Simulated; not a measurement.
# LiMg11F24, r2SCAN: a self-consistent calculation at fixed positions

Program: an electronic-structure code (development build), plane waves with its own PAW datasets. The cell is a crystal's, with a point defect. It was generated, and needn't be a real material.

## Input

Lengths are in Å, energies in eV and positions fractional. Keys for the starting density, mixing and convergence are left out.

```yaml
crystal:
  lattice:
    - [4.57478867, 4.57478867, 0.0]
    - [-4.57478867, 4.57478867, 0.0]
    - [0.0, 0.0, 9.05808156]
  atoms:
    - { symbol: Li, position: [0.0, 0.0, 0.0] }
    - { symbol: Mg, position: [0.0, 0.0, 0.333333333] }
    - { symbol: Mg, position: [0.0, 0.0, 0.666666667] }
    - { symbol: Mg, position: [0.5, 0.5, 0.0] }
    - { symbol: Mg, position: [0.5, 0.5, 0.333333333] }
    - { symbol: Mg, position: [0.5, 0.5, 0.666666667] }
    - { symbol: Mg, position: [0.5, 0.0, 0.166666667] }
    - { symbol: Mg, position: [0.5, 0.0, 0.5] }
    - { symbol: Mg, position: [0.5, 0.0, 0.833333333] }
    - { symbol: Mg, position: [0.0, 0.5, 0.166666667] }
    - { symbol: Mg, position: [0.0, 0.5, 0.5] }
    - { symbol: Mg, position: [0.0, 0.5, 0.833333333] }
    - { symbol: F, position: [0.304, 0.0, 0.0], spin: 0.1667 }
    - { symbol: F, position: [0.304, 0.0, 0.333333333] }
    - { symbol: F, position: [0.304, 0.0, 0.666666667] }
    - { symbol: F, position: [0.804, 0.5, 0.0] }
    - { symbol: F, position: [0.804, 0.5, 0.333333333] }
    - { symbol: F, position: [0.804, 0.5, 0.666666667] }
    - { symbol: F, position: [0.696, 0.0, 0.0], spin: 0.1667 }
    - { symbol: F, position: [0.696, 0.0, 0.333333333] }
    - { symbol: F, position: [0.696, 0.0, 0.666666667] }
    - { symbol: F, position: [0.196, 0.5, 0.0] }
    - { symbol: F, position: [0.196, 0.5, 0.333333333] }
    - { symbol: F, position: [0.196, 0.5, 0.666666667] }
    - { symbol: F, position: [0.5, 0.696, 0.166666667] }
    - { symbol: F, position: [0.5, 0.696, 0.5] }
    - { symbol: F, position: [0.5, 0.696, 0.833333333] }
    - { symbol: F, position: [0.0, 0.196, 0.166666667], spin: 0.1667 }
    - { symbol: F, position: [0.0, 0.196, 0.5] }
    - { symbol: F, position: [0.0, 0.196, 0.833333333], spin: 0.1667 }
    - { symbol: F, position: [0.5, 0.304, 0.166666667] }
    - { symbol: F, position: [0.5, 0.304, 0.5] }
    - { symbol: F, position: [0.5, 0.304, 0.833333333] }
    - { symbol: F, position: [0.0, 0.804, 0.166666667], spin: 0.1667 }
    - { symbol: F, position: [0.0, 0.804, 0.5] }
    - { symbol: F, position: [0.0, 0.804, 0.833333333], spin: 0.1667 }
kpoints:
  mp_grid: { grid: [3, 3, 2], shift: [0.5, 0.5, 0.0] }
magnetization:
  spin_polarized: true
scf:
  occupations: { method: fermi_dirac }
hamiltonian:
  pseudopotentials: { kind: paw }
  xc: r2scan
basis:
  ecutwfc: 500
```

## Result

- Free energy: -40891.9692 eV per cell, -1135.8880 eV per atom (its zero depends on the PAW datasets)
- Energy extrapolated to zero smearing: -40891.8458 eV per cell
- Valence electrons: 281
- k-points at the start of the run: 8
- Spin: collinear

Electrons near each atom are the smooth valence density's integral over a sphere (radii in Å: Li 1.40, Mg 1.40, F 0.96). The spheres may overlap, only waves up to 11 Å⁻¹ are summed, and the values aren't ionic charges. The spin moments are the program's own, from other spheres that don't overlap.

| Atom | Electrons | Spin moment, μB |
|---|---|---|
| Li 1 | 3.80 | 0.00 |
| Mg 2 | 10.02 | 0.00 |
| Mg 3 | 10.02 | 0.00 |
| Mg 4 | 10.03 | 0.00 |
| Mg 5 | 10.03 | 0.00 |
| Mg 6 | 10.03 | 0.00 |
| Mg 7 | 10.03 | 0.00 |
| Mg 8 | 10.03 | 0.00 |
| Mg 9 | 10.03 | 0.00 |
| Mg 10 | 10.03 | 0.00 |
| Mg 11 | 10.03 | 0.00 |
| Mg 12 | 10.03 | 0.00 |
| F 13 | 6.74 | 0.12 |
| F 14 | 6.81 | 0.01 |
| F 15 | 6.81 | 0.01 |
| F 16 | 6.81 | 0.02 |
| F 17 | 6.81 | 0.01 |
| F 18 | 6.81 | 0.01 |
| F 19 | 6.74 | 0.12 |
| F 20 | 6.81 | 0.01 |
| F 21 | 6.81 | 0.01 |
| F 22 | 6.81 | 0.02 |
| F 23 | 6.81 | 0.01 |
| F 24 | 6.81 | 0.01 |
| F 25 | 6.81 | 0.01 |
| F 26 | 6.82 | 0.00 |
| F 27 | 6.81 | 0.01 |
| F 28 | 6.74 | 0.11 |
| F 29 | 6.82 | 0.00 |
| F 30 | 6.74 | 0.11 |
| F 31 | 6.81 | 0.01 |
| F 32 | 6.82 | 0.00 |
| F 33 | 6.81 | 0.01 |
| F 34 | 6.74 | 0.11 |
| F 35 | 6.82 | 0.00 |
| F 36 | 6.74 | 0.11 |

Long-wave Fourier components of the smooth valence density, as its integral over the cell times exp(-iG·r), in electrons:

| h k l | d, Å | Re | Im |
|---|---|---|---|
| 0 0 1 | 9.058 | -6.60 | 0.00 |
| 0 1 0 | 6.470 | -6.33 | 0.00 |
| 1 0 0 | 6.470 | -6.31 | 0.00 |
| 0 1 1 | 5.265 | -6.12 | 0.00 |
| 0 1 -1 | 5.265 | -6.12 | 0.00 |
| 1 0 1 | 5.265 | -6.10 | 0.00 |
| 1 0 -1 | 5.265 | -6.10 | 0.00 |
| 1 1 0 | 4.575 | -5.93 | 0.00 |
| 1 -1 0 | 4.575 | -5.93 | 0.00 |
| 0 0 2 | 4.529 | -5.89 | 0.00 |
| 1 1 1 | 4.083 | -5.76 | 0.00 |
| 1 1 -1 | 4.083 | -5.76 | 0.00 |
| 1 -1 1 | 4.083 | -5.76 | 0.00 |
| 1 -1 -1 | 4.083 | -5.76 | 0.00 |

This state isn't known to be the ground state.
